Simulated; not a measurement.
# Au2Cr4O8, PBE +U: a self-consistent calculation at fixed positions

Program: an electronic-structure code (development build), plane waves with its own PAW datasets. The cell is a known structure type with other elements put in, at an estimated volume. It was generated, and needn't be a real material.

## Input

Lengths are in Å, energies in eV and positions fractional. Keys for the starting density, mixing and convergence are left out.

```yaml
crystal:
  lattice:
    - [0.0, 4.21040075, 4.21040075]
    - [4.21040075, 0.0, 4.21040075]
    - [4.21040075, 4.21040075, 0.0]
  atoms:
    - { symbol: Au, position: [0.125, 0.125, 0.125] }
    - { symbol: Au, position: [0.875, 0.875, 0.875] }
    - { symbol: Cr, position: [0.5, 0.5, 0.5] }
    - { symbol: Cr, position: [0.0, 0.5, 0.5] }
    - { symbol: Cr, position: [0.5, 0.5, 0.0] }
    - { symbol: Cr, position: [0.5, 0.0, 0.5] }
    - { symbol: O, position: [0.2617, 0.2617, 0.2617] }
    - { symbol: O, position: [0.2851, 0.7383, 0.7383] }
    - { symbol: O, position: [0.2617, 0.2617, 0.7149] }
    - { symbol: O, position: [0.7383, 0.2851, 0.7383] }
    - { symbol: O, position: [0.7149, 0.2617, 0.2617] }
    - { symbol: O, position: [0.7383, 0.7383, 0.7383] }
    - { symbol: O, position: [0.2617, 0.7149, 0.2617] }
    - { symbol: O, position: [0.7383, 0.7383, 0.2851] }
kpoints:
  mp_grid: { grid: [4, 4, 4], shift: [0.0, 0.0, 0.0] }
magnetization:
  spin_polarized: true
scf:
  occupations: { method: fermi_dirac, width: 0.0982 }
hamiltonian:
  pseudopotentials: { kind: paw }
  xc: pbe
  hubbard:
    projectors: all-electron-ortho-atomic
    sites: [{ species: Cr, l: d, u_eff: 5.81 }]
basis:
  ecutwfc: 420
```

## Result

- Free energy: -44331.4351 eV per cell, -3166.5311 eV per atom (its zero depends on the PAW datasets)
- Energy extrapolated to zero smearing: -44331.3344 eV per cell
- Valence electrons: 142
- k-points at the start of the run: 8
- Spin: collinear
- Total spin moment of the cell: about 10.5 μB

Electrons near each atom are the smooth valence density's integral over a sphere (radii in Å: Au 1.40, Cr 1.40, O 0.95). The spheres may overlap, only waves up to 11 Å⁻¹ are summed, and the values aren't ionic charges. The spin moments are the program's own, from other spheres that don't overlap.

| Atom | Electrons | Spin moment, μB |
|---|---|---|
| Au 1 | 18.31 | -0.32 |
| Au 2 | 18.31 | -0.32 |
| Cr 3 | 13.94 | 2.57 |
| Cr 4 | 13.94 | 2.57 |
| Cr 5 | 13.94 | 2.57 |
| Cr 6 | 13.94 | 2.57 |
| O 7 | 5.79 | -0.14 |
| O 8 | 5.79 | -0.14 |
| O 9 | 5.79 | -0.14 |
| O 10 | 5.79 | -0.14 |
| O 11 | 5.79 | -0.14 |
| O 12 | 5.79 | -0.14 |
| O 13 | 5.79 | -0.14 |
| O 14 | 5.79 | -0.14 |

Long-wave Fourier components of the smooth valence density, as its integral over the cell times exp(-iG·r), in electrons:

| h k l | d, Å | Re | Im |
|---|---|---|---|
| 0 0 1 | 4.862 | -6.04 | 0.00 |
| 0 1 0 | 4.862 | -6.04 | 0.00 |
| 1 0 0 | 4.862 | -6.04 | 0.00 |
| 1 1 1 | 4.862 | 6.04 | 0.00 |
| 0 1 -1 | 2.977 | 23.9 | 0.00 |
| 1 0 -1 | 2.977 | 23.9 | 0.00 |
| 1 1 2 | 2.977 | -23.9 | 0.00 |
| 1 2 1 | 2.977 | -23.9 | 0.00 |
| 1 -1 0 | 2.977 | 23.9 | 0.00 |
| 2 1 1 | 2.977 | -23.9 | 0.00 |
| 0 1 2 | 2.539 | -29.2 | 0.00 |
| 0 2 1 | 2.539 | -29.2 | 0.00 |
| 1 0 2 | 2.539 | -29.2 | 0.00 |
| 1 1 -1 | 2.539 | 29.2 | 0.00 |

This state isn't known to be the ground state.
